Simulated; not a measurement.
# Cl6F2, r2SCAN: a self-consistent calculation at fixed positions

Program: an electronic-structure code (development build), plane waves with its own PAW datasets. The cell is a known structure type with other elements put in, then strained and with its atoms displaced. It was generated, and needn't be a real material.

## Input

Lengths are in Å, energies in eV and positions fractional. Keys for the starting density, mixing and convergence are left out.

```yaml
crystal:
  lattice:
    - [6.090477, 0.021257, 0.008072]
    - [-3.026829, 5.347806, -0.008397]
    - [0.008649, -0.005396, 6.6372]
  atoms:
    - { symbol: Cl, position: [0.31215, 0.9785, 0.244464] }
    - { symbol: Cl, position: [0.343021, 0.361135, 0.755588] }
    - { symbol: Cl, position: [0.034158, 0.347793, 0.25926] }
    - { symbol: Cl, position: [0.658851, 0.99751, 0.7524] }
    - { symbol: Cl, position: [0.659304, 0.659491, 0.226696] }
    - { symbol: Cl, position: [0.021235, 0.687137, 0.726172] }
    - { symbol: F, position: [0.366888, 0.712657, 0.261229] }
    - { symbol: F, position: [0.654213, 0.318239, 0.768983] }
kpoints:
  mp_grid: { grid: [4, 4, 3], shift: [0.0, 0.5, 0.0] }
magnetization:
  spin_polarized: false
scf:
  occupations: { method: fermi_dirac }
  lower_state_search: "off"
hamiltonian:
  pseudopotentials: { kind: paw }
  xc: r2scan
basis:
  ecutwfc: 500
```

## Result

- Free energy: -8110.3663 eV per cell, -1013.7958 eV per atom (its zero depends on the PAW datasets)
- Energy extrapolated to zero smearing: -8110.3050 eV per cell
- Valence electrons: 56
- k-points at the start of the run: 24
- Spin: not polarised

Electrons near each atom are the smooth valence density's integral over a sphere (radii in Å: Cl 1.28, F 0.96). The spheres may overlap, only waves up to 11 Å⁻¹ are summed, and the values aren't ionic charges.

| Atom | Electrons |
|---|---|
| Cl 1 | 6.04 |
| Cl 2 | 5.89 |
| Cl 3 | 5.91 |
| Cl 4 | 5.90 |
| Cl 5 | 5.95 |
| Cl 6 | 5.88 |
| F 7 | 6.56 |
| F 8 | 6.48 |

Long-wave Fourier components of the smooth valence density, as its integral over the cell times exp(-iG·r), in electrons:

| h k l | d, Å | Re | Im |
|---|---|---|---|
| 0 0 1 | 6.637 | 0.45 | 0.02 |
| 0 1 0 | 5.358 | -5.03 | 2.21 |
| 1 0 0 | 5.311 | -7.92 | -1.77 |
| 1 -1 0 | 5.279 | -6.39 | 0.62 |
| 0 1 -1 | 4.173 | -11.0 | -0.41 |
| 0 1 1 | 4.166 | 11.0 | -1.57 |
| 1 0 1 | 4.150 | -11.7 | 1.18 |
| 1 0 -1 | 4.144 | 8.35 | 1.58 |
| 1 -1 1 | 4.138 | 10.8 | -0.99 |
| 1 -1 -1 | 4.125 | -8.70 | -0.26 |
| 0 0 2 | 3.319 | -32.8 | 0.46 |
| 1 1 0 | 3.091 | 1.10 | -0.84 |
| 1 -2 0 | 3.072 | -2.17 | 0.80 |
| 2 -1 0 | 3.045 | 0.69 | -0.23 |

This state isn't known to be the ground state.
